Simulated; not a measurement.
# In4O7FCd2, a composed functional: a self-consistent calculation at fixed positions

Program: an electronic-structure code (development build), plane waves with its own PAW datasets. The cell is a crystal's, with a point defect. It was generated, and needn't be a real material.

## Input

Lengths are in Å, energies in eV and positions fractional. Keys for the starting density, mixing and convergence are left out.

```yaml
crystal:
  lattice:
    - [-0.000988, 4.689415, 4.689341]
    - [4.698574, -0.006082, 4.694434]
    - [4.696088, 4.692023, -0.003596]
  atoms:
    - { symbol: In, position: [0.652512, 0.605819, 0.610456] }
    - { symbol: In, position: [0.088663, 0.653927, 0.622969] }
    - { symbol: In, position: [0.664306, 0.638961, 0.086904] }
    - { symbol: In, position: [0.617615, 0.16495, 0.642519] }
    - { symbol: O, position: [0.881926, 0.794181, 0.893495] }
    - { symbol: O, position: [0.79209, 0.368836, 0.394953] }
    - { symbol: O, position: [0.855633, 0.881978, 0.409413] }
    - { symbol: O, position: [0.378505, 0.830811, 0.387955] }
    - { symbol: O, position: [0.412838, 0.902828, 0.863972] }
    - { symbol: O, position: [0.376236, 0.400932, 0.379241] }
    - { symbol: O, position: [0.833023, 0.345355, 0.963348] }
    - { symbol: F, position: [0.384123, 0.391744, 0.865275] }
    - { symbol: Cd, position: [0.019135, 0.991993, 0.983406] }
    - { symbol: Cd, position: [0.247533, 0.273684, 0.250633] }
kpoints:
  mp_grid: { grid: [4, 4, 4], shift: [0.0, 0.0, 0.0] }
magnetization:
  spin_polarized: false
scf:
  occupations: { method: fermi_dirac }
  lower_state_search: "off"
hamiltonian:
  pseudopotentials: { kind: paw }
  xc: { exchange: pbe, correlation: pbe }
basis:
  ecutwfc: 420
```

## Result

- Free energy: -43675.1073 eV per cell, -3119.6505 eV per atom (its zero depends on the PAW datasets)
- Energy extrapolated to zero smearing: -43675.0799 eV per cell
- Valence electrons: 141
- k-points at the start of the run: 36
- Spin: not polarised

Electrons near each atom are the smooth valence density's integral over a sphere (radii in Å: In 1.40, O 0.95, F 0.96, Cd 1.40). The spheres may overlap, only waves up to 11 Å⁻¹ are summed, and the values aren't ionic charges.

| Atom | Electrons |
|---|---|
| In 1 | 11.37 |
| In 2 | 11.66 |
| In 3 | 12.21 |
| In 4 | 11.89 |
| O 5 | 5.86 |
| O 6 | 5.77 |
| O 7 | 5.60 |
| O 8 | 5.56 |
| O 9 | 5.59 |
| O 10 | 5.57 |
| O 11 | 5.63 |
| F 12 | 6.75 |
| Cd 13 | 18.83 |
| Cd 14 | 18.71 |

Long-wave Fourier components of the smooth valence density, as its integral over the cell times exp(-iG·r), in electrons:

| h k l | d, Å | Re | Im |
|---|---|---|---|
| 0 1 0 | 5.427 | -4.52 | -0.83 |
| 0 0 1 | 5.423 | 4.20 | 1.18 |
| 1 0 0 | 5.419 | 1.26 | 3.19 |
| 1 1 1 | 5.417 | -4.16 | -0.08 |
| 0 1 1 | 4.698 | -0.16 | 3.86 |
| 1 0 1 | 4.694 | 0.13 | -1.28 |
| 1 1 0 | 4.694 | 1.42 | 3.42 |
| 0 1 -1 | 3.322 | 28.4 | -3.41 |
| 1 -1 0 | 3.322 | 29.6 | -11.0 |
| 1 2 1 | 3.321 | 31.1 | -8.90 |
| 1 0 -1 | 3.320 | 28.1 | 0.18 |
| 1 1 2 | 3.319 | 25.9 | -5.51 |
| 2 1 1 | 3.316 | 31.9 | -10.3 |
| 0 2 1 | 2.834 | 27.2 | 19.1 |

This state isn't known to be the ground state.
